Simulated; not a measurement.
# Na4O8Ga4, r2SCAN: a self-consistent calculation at fixed positions

Program: an electronic-structure code (development build), plane waves with its own PAW datasets. The cell is a slab in vacuum. It was generated, and needn't be a real material.

## Input

Lengths are in Å, energies in eV and positions fractional. Keys for the starting density, mixing and convergence are left out.

```yaml
crystal:
  lattice:
    - [5.220426, 0.0, 0.0]
    - [0.122002, -8.904646, 0.0]
    - [0.0, 0.0, 11.43887]
  atoms:
    - { symbol: Na, position: [0.002805, 0.038158, 0.160012] }
    - { symbol: Na, position: [0.508631, 0.135818, 0.014265] }
    - { symbol: Na, position: [0.514797, 0.485232, 0.116846] }
    - { symbol: Na, position: [0.015239, 0.684023, 0.067283] }
    - { symbol: O, position: [0.085123, 0.512877, 0.369481] }
    - { symbol: O, position: [0.58333, 0.034216, 0.189879] }
    - { symbol: O, position: [0.590771, 0.735143, 0.066759] }
    - { symbol: O, position: [0.091714, 0.439434, 0.113787] }
    - { symbol: O, position: [0.158801, 0.209746, 0.30138] }
    - { symbol: O, position: [0.671704, 0.339546, 0.257675] }
    - { symbol: O, position: [0.660755, 0.73604, 0.329042] }
    - { symbol: O, position: [0.160371, 0.805095, 0.226857] }
    - { symbol: Ga, position: [0.997257, 0.371809, 0.255064] }
    - { symbol: Ga, position: [0.504481, 0.169939, 0.29599] }
    - { symbol: Ga, position: [0.503599, 0.831329, 0.213361] }
    - { symbol: Ga, position: [0.000988, 0.718197, 0.350875] }
kpoints:
  mp_grid: { grid: [4, 2, 1], shift: [0.5, 0.5, 0.0] }
magnetization:
  spin_polarized: false
scf:
  occupations: { method: fermi_dirac, width: 0.0337 }
  lower_state_search: "off"
hamiltonian:
  pseudopotentials: { kind: paw }
  xc: r2scan
basis:
  ecutwfc: 500
```

## Result

- Free energy: -25665.7772 eV per cell, -1604.1111 eV per atom (its zero depends on the PAW datasets)
- Energy extrapolated to zero smearing: -25665.7772 eV per cell
- Valence electrons: 136
- k-points at the start of the run: 4
- Spin: not polarised

Electrons near each atom are the smooth valence density's integral over a sphere (radii in Å: Na 1.40, O 0.95, Ga 1.40). The spheres may overlap, only waves up to 11 Å⁻¹ are summed, and the values aren't ionic charges.

| Atom | Electrons |
|---|---|
| Na 1 | 8.39 |
| Na 2 | 8.18 |
| Na 3 | 8.41 |
| Na 4 | 8.40 |
| O 5 | 5.65 |
| O 6 | 5.81 |
| O 7 | 5.59 |
| O 8 | 5.66 |
| O 9 | 5.78 |
| O 10 | 5.81 |
| O 11 | 5.75 |
| O 12 | 5.78 |
| Ga 13 | 13.98 |
| Ga 14 | 13.14 |
| Ga 15 | 13.40 |
| Ga 16 | 12.85 |

Long-wave Fourier components of the smooth valence density, as its integral over the cell times exp(-iG·r), in electrons:

| h k l | d, Å | Re | Im |
|---|---|---|---|
| 0 0 1 | 11.439 | 22.9 | -104 |
| 0 1 0 | 8.905 | -4.12 | 5.67 |
| 0 1 1 | 7.027 | 5.19 | 2.81 |
| 0 1 -1 | 7.027 | 1.91 | -0.57 |
| 0 0 2 | 5.719 | -42.5 | -11.3 |
| 1 0 0 | 5.220 | 0.43 | 1.08 |
| 0 1 2 | 4.812 | -3.86 | 5.19 |
| 0 1 -2 | 4.812 | -9.63 | 13.1 |
| 1 0 1 | 4.749 | -12.7 | -1.22 |
| 1 0 -1 | 4.749 | -13.5 | 5.22 |
| 1 1 0 | 4.530 | -25.6 | 10.3 |
| 1 -1 0 | 4.477 | -19.7 | -5.70 |
| 0 2 0 | 4.452 | -20.9 | -3.86 |
| 1 1 1 | 4.212 | 4.11 | 16.1 |

This state isn't known to be the ground state.
